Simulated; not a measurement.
# Fe2AlB2Sc2Ru2, PBE: a self-consistent calculation at fixed positions

Program: an electronic-structure code (development build), plane waves with its own PAW datasets. The cell is a stack of two films. It was generated, and needn't be a real material.

## Input

Lengths are in Å, energies in eV and positions fractional. Keys for the starting density, mixing and convergence are left out.

```yaml
crystal:
  lattice:
    - [3.042396, 0.045697, -0.012875]
    - [0.04619, 2.939042, 0.019942]
    - [-0.0524, 0.080296, 12.267735]
  atoms:
    - { symbol: Fe, position: [0.083714, 0.266955, 0.347263] }
    - { symbol: Fe, position: [0.209235, 0.717691, 0.185385] }
    - { symbol: Al, position: [0.550308, 0.273553, 0.069197] }
    - { symbol: B, position: [0.69651, 0.695713, 0.29054] }
    - { symbol: B, position: [0.600206, 0.239817, 0.228468] }
    - { symbol: Sc, position: [0.960981, 0.982288, 0.644799] }
    - { symbol: Sc, position: [0.997053, 0.927652, 0.922764] }
    - { symbol: Ru, position: [0.527106, 0.502881, 0.511566] }
    - { symbol: Ru, position: [0.547951, 0.409091, 0.779972] }
kpoints:
  mp_grid: { grid: [6, 6, 2], shift: [0.5, 0.5, 0.5] }
magnetization:
  spin_polarized: false
scf:
  occupations: { method: fermi_dirac }
  lower_state_search: "off"
hamiltonian:
  pseudopotentials: { kind: paw }
  xc: pbe
basis:
  ecutwfc: 420
```

## Result

- Free energy: -25838.1344 eV per cell, -2870.9038 eV per atom (its zero depends on the PAW datasets)
- Energy extrapolated to zero smearing: -25837.9674 eV per cell
- Valence electrons: 95
- k-points at the start of the run: 36
- Spin: not polarised

Electrons near each atom are the smooth valence density's integral over a sphere (radii in Å: Fe 1.40, Al 1.40, B 1.15, Sc 1.40, Ru 1.40). The spheres may overlap, only waves up to 11 Å⁻¹ are summed, and the values aren't ionic charges.

| Atom | Electrons |
|---|---|
| Fe 1 | 16.43 |
| Fe 2 | 16.96 |
| Al 3 | 2.91 |
| B 4 | 3.76 |
| B 5 | 3.86 |
| Sc 6 | 10.23 |
| Sc 7 | 10.00 |
| Ru 8 | 15.14 |
| Ru 9 | 15.36 |

Long-wave Fourier components of the smooth valence density, as its integral over the cell times exp(-iG·r), in electrons:

| h k l | d, Å | Re | Im |
|---|---|---|---|
| 0 0 1 | 12.267 | -10.3 | -4.32 |
| 0 0 2 | 6.133 | -14.5 | 3.84 |
| 0 0 3 | 4.089 | -8.82 | 6.71 |
| 0 0 4 | 3.067 | 1.02 | 2.56 |
| 1 0 0 | 3.041 | 4.36 | -8.31 |
| 1 0 -1 | 2.958 | 21.3 | 7.65 |
| 1 0 1 | 2.946 | -12.5 | -13.9 |
| 0 1 0 | 2.938 | -9.64 | -2.31 |
| 0 1 1 | 2.866 | 12.6 | 13.2 |
| 0 1 -1 | 2.848 | 4.87 | 8.05 |
| 1 0 -2 | 2.734 | -0.49 | 1.46 |
| 1 0 2 | 2.715 | -5.20 | 10.9 |
| 0 1 2 | 2.664 | 18.6 | -0.22 |
| 0 1 -2 | 2.636 | -14.7 | 4.48 |

This state isn't known to be the ground state.
